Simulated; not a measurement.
# Cu4Dy3Si4, a composed functional: a self-consistent calculation at fixed positions

Program: an electronic-structure code (development build), plane waves with its own PAW datasets. The cell is a known structure type with other elements put in, then strained and with its atoms displaced. It was generated, and needn't be a real material.

## Input

Lengths are in Å, energies in eV and positions fractional. Keys for the starting density, mixing and convergence are left out.

```yaml
crystal:
  lattice:
    - [0.000332, 0.00161, 4.118242]
    - [-0.001853, -6.532669, -0.002551]
    - [6.84051, 3.267471, -2.057294]
  atoms:
    - { symbol: Cu, position: [0.313703, 0.125847, 0.658084] }
    - { symbol: Cu, position: [0.611092, 0.841347, 0.318645] }
    - { symbol: Cu, position: [0.322416, 0.493998, 0.638471] }
    - { symbol: Cu, position: [0.696621, 0.485177, 0.378924] }
    - { symbol: Dy, position: [0.10863, 0.14507, 0.251446] }
    - { symbol: Dy, position: [0.856796, 0.883228, 0.736579] }
    - { symbol: Si, position: [0.191233, 0.688734, 0.430823] }
    - { symbol: Si, position: [0.775116, 0.275675, 0.567713] }
    - { symbol: Dy, position: [0.014419, 0.482985, 0.971657] }
    - { symbol: Si, position: [0.482034, 0.773909, 0.976106] }
    - { symbol: Si, position: [0.473424, 0.170433, 0.993706] }
kpoints:
  mp_grid: { grid: [5, 3, 3], shift: [0.0, 0.0, 0.5] }
magnetization:
  spin_polarized: false
scf:
  occupations: { method: fermi_dirac }
  lower_state_search: "off"
hamiltonian:
  pseudopotentials: { kind: paw }
  xc:
    exchange: { pbe: { weight: 1.0, kappa: 0.93, mu: 0.1699 } }
    correlation: pbesol
basis:
  ecutwfc: 420
```

## Result

- Free energy: -60631.5544 eV per cell, -5511.9595 eV per atom (its zero depends on the PAW datasets)
- Energy extrapolated to zero smearing: -60630.3990 eV per cell
- Valence electrons: 152
- k-points at the start of the run: 23
- Spin: not polarised

Electrons near each atom are the smooth valence density's integral over a sphere (radii in Å: Cu 1.40, Dy 1.40, Si 1.40). The spheres may overlap, only waves up to 11 Å⁻¹ are summed, and the values aren't ionic charges.

| Atom | Electrons |
|---|---|
| Cu 1 | 18.80 |
| Cu 2 | 18.64 |
| Cu 3 | 18.89 |
| Cu 4 | 18.89 |
| Dy 5 | 18.00 |
| Dy 6 | 18.04 |
| Si 7 | 3.53 |
| Si 8 | 3.59 |
| Dy 9 | 18.03 |
| Si 10 | 3.47 |
| Si 11 | 3.46 |

Long-wave Fourier components of the smooth valence density, as its integral over the cell times exp(-iG·r), in electrons:

| h k l | d, Å | Re | Im |
|---|---|---|---|
| 0 0 1 | 6.840 | -25.2 | 3.79 |
| 0 1 -1 | 5.896 | -1.91 | 0.17 |
| 0 1 0 | 5.894 | -6.59 | -3.83 |
| 1 0 0 | 3.944 | 1.86 | -3.27 |
| 1 0 -1 | 3.943 | 4.90 | -4.82 |
| 0 1 -2 | 3.740 | -20.7 | 7.08 |
| 0 1 1 | 3.738 | 0.07 | -0.07 |
| 1 -1 0 | 3.485 | 28.4 | 7.94 |
| 1 1 -1 | 3.482 | 35.0 | 5.16 |
| 0 0 2 | 3.420 | -27.6 | 1.18 |
| 0 2 -1 | 3.266 | -3.77 | -12.3 |
| 1 -1 1 | 3.106 | -17.9 | 9.42 |
| 1 -1 -1 | 3.105 | -28.3 | 1.88 |
| 1 1 -2 | 3.104 | -23.3 | 4.84 |

This state isn't known to be the ground state.
